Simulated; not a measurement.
# PbTiO3, r2SCAN0: a self-consistent calculation at fixed positions

Program: an electronic-structure code (development build), plane waves with its own PAW datasets. The cell matches entry 2107524 of the Crystallography Open Database, at 1.029 times its volume per atom.

## Input

Lengths are in Å, energies in eV and positions fractional. Keys for the starting density, mixing and convergence are left out.

```yaml
crystal:
  lattice:
    - [3.95809966, 0.0, 0.0]
    - [0.0, 3.95809966, 0.0]
    - [0.0, 0.0, 4.14121136]
  atoms:
    - { symbol: Pb, position: [0.0, 0.0, 0.0] }
    - { symbol: Ti, position: [0.5, 0.5, 0.5325] }
    - { symbol: O, position: [0.5, 0.5, 0.096] }
    - { symbol: O, position: [0.5, 0.0, 0.596] }
    - { symbol: O, position: [0.0, 0.5, 0.596] }
kpoints:
  mp_grid: { grid: [3, 3, 3], shift: [0, 0, 0] }
magnetization:
  spin_polarized: false
scf:
  occupations: { method: fermi_dirac }
hamiltonian:
  pseudopotentials: { kind: paw }
  xc: r2scan0
basis:
  ecutwfc: 500
```

## Result

The hybrid ran on the mesh above. Its free energy and density were then corrected to a 5×5×4 mesh, by adding the change that an r2SCAN run showed between the two meshes.

- Free energy: -16130.4441 eV per cell, -3226.0888 eV per atom (its zero depends on the PAW datasets)
- Valence electrons: 44
- k-points at the start of the run: 6
- Spin: not polarised

Electrons near each atom are the smooth valence density's integral over a sphere (radii in Å: Pb 1.40, Ti 1.40, O 0.95). The spheres may overlap, only waves up to 11 Å⁻¹ are summed, and the values aren't ionic charges.

| Atom | Electrons |
|---|---|
| Pb 1 | 11.74 |
| Ti 2 | 11.70 |
| O 3 | 5.74 |
| O 4 | 5.75 |
| O 5 | 5.75 |

Long-wave Fourier components of the smooth valence density, as its integral over the cell times exp(-iG·r), in electrons:

| h k l | d, Å | Re | Im |
|---|---|---|---|
| 0 0 1 | 4.141 | -3.23 | 4.67 |
| 0 1 0 | 3.958 | -4.29 | 0.00 |
| 1 0 0 | 3.958 | -4.29 | 0.00 |
| 0 1 1 | 2.861 | 10.1 | 1.12 |
| 0 1 -1 | 2.861 | 10.1 | -1.12 |
| 1 0 1 | 2.861 | 10.1 | 1.12 |
| 1 0 -1 | 2.861 | 10.1 | -1.12 |
| 1 1 0 | 2.799 | 9.24 | 0.00 |
| 1 -1 0 | 2.799 | 9.24 | 0.00 |
| 1 1 1 | 2.319 | 9.04 | -5.17 |
| 1 1 -1 | 2.319 | 9.04 | 5.17 |
| 1 -1 1 | 2.319 | 9.04 | -5.17 |
| 1 -1 -1 | 2.319 | 9.04 | 5.17 |
| 0 0 2 | 2.071 | 12.5 | -11.0 |

This state isn't known to be the ground state.
